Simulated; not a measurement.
# Cs2KF6, r2SCAN: a self-consistent calculation at fixed positions

Program: an electronic-structure code (development build), plane waves with its own PAW datasets. The cell is a crystal's, with a point defect. It was generated, and needn't be a real material.

## Input

Lengths are in Å, energies in eV and positions fractional. Keys for the starting density, mixing and convergence are left out.

```yaml
crystal:
  lattice:
    - [-0.000243, 4.521775, 4.520042]
    - [4.522498, -0.003986, 4.523785]
    - [4.522062, 4.525082, -0.00355]
  atoms:
    - { symbol: Cs, position: [0.285159, 0.240499, 0.255727] }
    - { symbol: Cs, position: [0.722567, 0.76332, 0.728244] }
    - { symbol: K, position: [0.487931, 0.460711, 0.512181] }
    - { symbol: F, position: [0.777244, 0.175899, 0.263518] }
    - { symbol: F, position: [0.197747, 0.775742, 0.205781] }
    - { symbol: F, position: [0.172124, 0.840706, 0.735309] }
    - { symbol: F, position: [0.809881, 0.229323, 0.767705] }
    - { symbol: F, position: [0.222339, 0.22961, 0.780261] }
    - { symbol: F, position: [0.796476, 0.761018, 0.208549] }
kpoints:
  mp_grid: { grid: [4, 4, 4], shift: [0.0, 0.0, 0.0] }
magnetization:
  spin_polarized: false
scf:
  occupations: { method: fermi_dirac, width: 0.0187 }
  lower_state_search: "off"
hamiltonian:
  pseudopotentials: { kind: paw }
  xc: r2scan
basis:
  ecutwfc: 500
```

## Result

- Free energy: -17769.4407 eV per cell, -1974.3823 eV per atom (its zero depends on the PAW datasets)
- Energy extrapolated to zero smearing: -17769.4151 eV per cell
- Valence electrons: 69
- k-points at the start of the run: 36
- Spin: not polarised

Electrons near each atom are the smooth valence density's integral over a sphere (radii in Å: Cs 1.40, K 1.40, F 0.96). The spheres may overlap, only waves up to 11 Å⁻¹ are summed, and the values aren't ionic charges.

| Atom | Electrons |
|---|---|
| Cs 1 | 6.67 |
| Cs 2 | 6.67 |
| K 3 | 7.93 |
| F 4 | 6.54 |
| F 5 | 6.49 |
| F 6 | 6.49 |
| F 7 | 6.48 |
| F 8 | 6.55 |
| F 9 | 6.49 |

Long-wave Fourier components of the smooth valence density, as its integral over the cell times exp(-iG·r), in electrons:

| h k l | d, Å | Re | Im |
|---|---|---|---|
| 0 1 0 | 5.227 | 3.71 | -2.13 |
| 0 0 1 | 5.226 | -3.76 | 0.78 |
| 1 0 0 | 5.221 | 2.41 | -0.09 |
| 1 1 1 | 5.221 | 3.46 | -1.38 |
| 1 0 1 | 4.525 | 9.86 | 0.65 |
| 1 1 0 | 4.524 | 8.56 | 3.68 |
| 0 1 1 | 4.522 | 9.66 | 2.94 |
| 0 1 -1 | 3.202 | -0.21 | 1.87 |
| 1 -1 0 | 3.199 | 5.62 | -3.46 |
| 1 1 2 | 3.199 | 2.55 | -0.70 |
| 1 2 1 | 3.198 | 2.04 | 1.89 |
| 1 0 -1 | 3.198 | 2.12 | -1.63 |
| 2 1 1 | 3.197 | 2.92 | 4.94 |
| 1 -1 1 | 2.730 | -3.63 | 2.32 |

This state isn't known to be the ground state.
